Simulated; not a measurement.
# HBr, Hartree-Fock: a self-consistent calculation at fixed positions

Program: an electronic-structure code (development build), plane waves with its own PAW datasets. The cell matches entry 1010385 of the Crystallography Open Database, at 1.035 times its volume per atom.

## Input

Lengths are in Å, energies in eV and positions fractional. Keys for the starting density, mixing and convergence are left out.

```yaml
crystal:
  lattice:
    - [0.0, 2.912851, 2.912851]
    - [2.912851, 0.0, 2.912851]
    - [2.912851, 2.912851, 0.0]
  atoms:
    - { symbol: H, position: [0.0, 0.0, 0.0] }
    - { symbol: Br, position: [0.5, 0.5, 0.5] }
kpoints:
  mp_grid: { grid: [3, 3, 3], shift: [0, 0, 0] }
magnetization:
  spin_polarized: false
scf:
  occupations: { method: fermi_dirac, width: 0.0239 }
hamiltonian:
  pseudopotentials: { kind: paw }
  xc: hf
basis:
  ecutwfc: 420
```

## Result

The hybrid ran on the mesh above. Its free energy and density were then corrected to a 5×5×5 mesh, by adding the change that a PBE run showed between the two meshes.

- Free energy: -2755.2099 eV per cell, -1377.6049 eV per atom (its zero depends on the PAW datasets)
- Valence electrons: 8
- k-points at the start of the run: 4
- Spin: not polarised

Electrons near each atom are the smooth valence density's integral over a sphere (radii in Å: H 0.66, Br 1.40). The spheres may overlap, only waves up to 11 Å⁻¹ are summed, and the values aren't ionic charges.

| Atom | Electrons |
|---|---|
| H 1 | 0.15 |
| Br 2 | 5.95 |

Long-wave Fourier components of the smooth valence density, as its integral over the cell times exp(-iG·r), in electrons:

| h k l | d, Å | Re | Im |
|---|---|---|---|
| 0 0 1 | 3.364 | -3.16 | 0.00 |
| 0 1 0 | 3.364 | -3.16 | 0.00 |
| 1 0 0 | 3.364 | -3.16 | 0.00 |
| 1 1 1 | 3.364 | -3.16 | 0.00 |
| 0 1 1 | 2.913 | 2.84 | 0.00 |
| 1 0 1 | 2.913 | 2.84 | 0.00 |
| 1 1 0 | 2.913 | 2.84 | 0.00 |
| 1 2 1 | 2.060 | 0.92 | 0.00 |
| 2 1 1 | 2.060 | 0.92 | 0.00 |
| 0 1 -1 | 2.060 | 0.92 | 0.00 |
| 1 0 -1 | 2.060 | 0.92 | 0.00 |
| 1 1 2 | 2.060 | 0.92 | 0.00 |
| 1 -1 0 | 2.060 | 0.92 | 0.00 |
| 0 1 2 | 1.756 | -0.16 | 0.00 |

A later search on this cell and these settings reached a state 13 meV per atom lower, so the state above isn't the ground state.
